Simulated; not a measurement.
# Cl8SbBr2, PBE: a self-consistent calculation at fixed positions

Program: an electronic-structure code (development build), plane waves with its own PAW datasets. The cell is a crystal's, with a point defect. It was generated, and needn't be a real material.

## Input

Lengths are in Å, energies in eV and positions fractional. Keys for the starting density, mixing and convergence are left out.

```yaml
crystal:
  lattice:
    - [6.839844, 0.110094, -0.078982]
    - [1.177786, 6.657995, -0.120123]
    - [0.824111, 0.018362, 7.311701]
  atoms:
    - { symbol: Cl, position: [0.705175, 0.713399, 0.451956] }
    - { symbol: Cl, position: [0.272266, 0.303466, 0.553992] }
    - { symbol: Cl, position: [0.877105, 0.22075, 0.493393] }
    - { symbol: Cl, position: [0.167701, 0.751971, 0.517014] }
    - { symbol: Cl, position: [0.483487, 0.276787, 0.89583] }
    - { symbol: Cl, position: [0.510873, 0.750779, 0.101094] }
    - { symbol: Sb, position: [0.995591, 0.489086, 0.505205] }
    - { symbol: Br, position: [0.342157, 0.752993, 0.83614] }
    - { symbol: Br, position: [0.987938, 0.006796, 0.998306] }
    - { symbol: Cl, position: [0.097237, 0.459872, 0.198359] }
    - { symbol: Cl, position: [0.873369, 0.55249, 0.805767] }
kpoints:
  mp_grid: { grid: [3, 3, 3], shift: [0.5, 0.0, 0.0] }
magnetization:
  spin_polarized: false
scf:
  occupations: { method: fermi_dirac }
  lower_state_search: "off"
hamiltonian:
  pseudopotentials: { kind: paw }
  xc: pbe
basis:
  ecutwfc: 420
```

## Result

- Free energy: -20686.4389 eV per cell, -1880.5854 eV per atom (its zero depends on the PAW datasets)
- Energy extrapolated to zero smearing: -20686.2704 eV per cell
- Valence electrons: 85
- k-points at the start of the run: 14
- Spin: not polarised

Electrons near each atom are the smooth valence density's integral over a sphere (radii in Å: Cl 1.28, Sb 1.40, Br 1.40). The spheres may overlap, only waves up to 11 Å⁻¹ are summed, and the values aren't ionic charges.

| Atom | Electrons |
|---|---|
| Cl 1 | 6.22 |
| Cl 2 | 6.37 |
| Cl 3 | 6.38 |
| Cl 4 | 6.24 |
| Cl 5 | 5.92 |
| Cl 6 | 6.01 |
| Sb 7 | 13.92 |
| Br 8 | 5.74 |
| Br 9 | 5.73 |
| Cl 10 | 6.23 |
| Cl 11 | 6.25 |

Long-wave Fourier components of the smooth valence density, as its integral over the cell times exp(-iG·r), in electrons:

| h k l | d, Å | Re | Im |
|---|---|---|---|
| 0 0 1 | 7.320 | -14.3 | 6.20 |
| 1 0 0 | 6.682 | 17.6 | -4.48 |
| 0 1 0 | 6.638 | -21.9 | 5.19 |
| 1 1 0 | 5.235 | -13.3 | -4.95 |
| 1 0 1 | 5.205 | -17.4 | -3.23 |
| 0 1 -1 | 4.955 | 12.5 | 3.97 |
| 0 1 1 | 4.881 | 16.2 | 2.18 |
| 1 0 -1 | 4.703 | -19.2 | 1.27 |
| 1 1 1 | 4.401 | 12.3 | 3.95 |
| 1 -1 0 | 4.316 | -11.0 | 5.51 |
| 1 1 -1 | 4.128 | 15.5 | -2.86 |
| 1 -1 1 | 3.847 | 20.8 | -3.45 |
| 0 0 2 | 3.660 | 23.1 | 2.09 |
| 1 -1 -1 | 3.601 | -0.60 | -0.04 |

This state isn't known to be the ground state.
